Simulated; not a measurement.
# Cs2Ni2Br6, PBE: a self-consistent calculation at fixed positions

Program: an electronic-structure code (development build), plane waves with its own PAW datasets. The cell is disordered. It was generated, and needn't be a real material.

## Input

Lengths are in Å, energies in eV and positions fractional. Keys for the starting density, mixing and convergence are left out.

```yaml
crystal:
  lattice:
    - [6.721366, -0.007861, 2.026495]
    - [0.830691, 6.50883, 0.840986]
    - [0.14102, 0.320158, 7.68477]
  atoms:
    - { symbol: Cs, position: [0.014303, 0.277388, 0.580647] }
    - { symbol: Cs, position: [0.409213, 0.742854, 0.308925] }
    - { symbol: Ni, position: [0.556412, 0.200279, 0.446726] }
    - { symbol: Ni, position: [0.370581, 0.892717, 0.748124] }
    - { symbol: Br, position: [0.867022, 0.347395, 0.151907] }
    - { symbol: Br, position: [0.494654, 0.241752, 0.819639] }
    - { symbol: Br, position: [0.770127, 0.760925, 0.744773] }
    - { symbol: Br, position: [0.049109, 0.678119, 0.946647] }
    - { symbol: Br, position: [0.88315, 0.894625, 0.36551] }
    - { symbol: Br, position: [0.782314, 0.027576, 0.015456] }
kpoints:
  mp_grid: { grid: [3, 3, 3], shift: [0.0, 0.5, 0.0] }
magnetization:
  spin_polarized: false
scf:
  occupations: { method: fermi_dirac }
  lower_state_search: "off"
hamiltonian:
  pseudopotentials: { kind: paw }
  xc: pbe
basis:
  ecutwfc: 420
```

## Result

- Free energy: -39719.7981 eV per cell, -3971.9798 eV per atom (its zero depends on the PAW datasets)
- Energy extrapolated to zero smearing: -39719.5496 eV per cell
- Valence electrons: 96
- k-points at the start of the run: 14
- Spin: not polarised

Electrons near each atom are the smooth valence density's integral over a sphere (radii in Å: Cs 1.40, Ni 1.38, Br 1.40). The spheres may overlap, only waves up to 11 Å⁻¹ are summed, and the values aren't ionic charges.

| Atom | Electrons |
|---|---|
| Cs 1 | 6.69 |
| Cs 2 | 6.69 |
| Ni 3 | 16.99 |
| Ni 4 | 16.96 |
| Br 5 | 6.02 |
| Br 6 | 5.96 |
| Br 7 | 6.00 |
| Br 8 | 6.02 |
| Br 9 | 6.01 |
| Br 10 | 6.01 |

Long-wave Fourier components of the smooth valence density, as the integral over the cell of the density times exp(-iG·r), in electrons:

| h k l | d, Å | Re | Im |
|---|---|---|---|
| 0 0 1 | 7.262 | -11.6 | 11.8 |
| 1 0 0 | 6.643 | -16.3 | 7.22 |
| 0 1 0 | 6.479 | 21.9 | -2.39 |
| 1 0 1 | 5.800 | 27.1 | -7.21 |
| 0 1 1 | 5.181 | -15.3 | 23.3 |
| 1 1 0 | 4.918 | -1.13 | 5.61 |
| 1 1 1 | 4.830 | 13.2 | -15.7 |
| 0 1 -1 | 4.549 | 4.84 | 4.25 |
| 1 -1 0 | 4.401 | -26.5 | -7.61 |
| 1 0 -1 | 4.322 | 1.22 | 6.01 |
| 1 -1 1 | 3.946 | 7.96 | -1.02 |
| 1 0 2 | 3.658 | 8.04 | -0.74 |
| 0 0 2 | 3.631 | -5.31 | 12.6 |
| 1 -1 -1 | 3.605 | -2.36 | 12.5 |

This state isn't known to be the ground state. Spin polarisation was switched off, and a magnetic state may lie much lower.
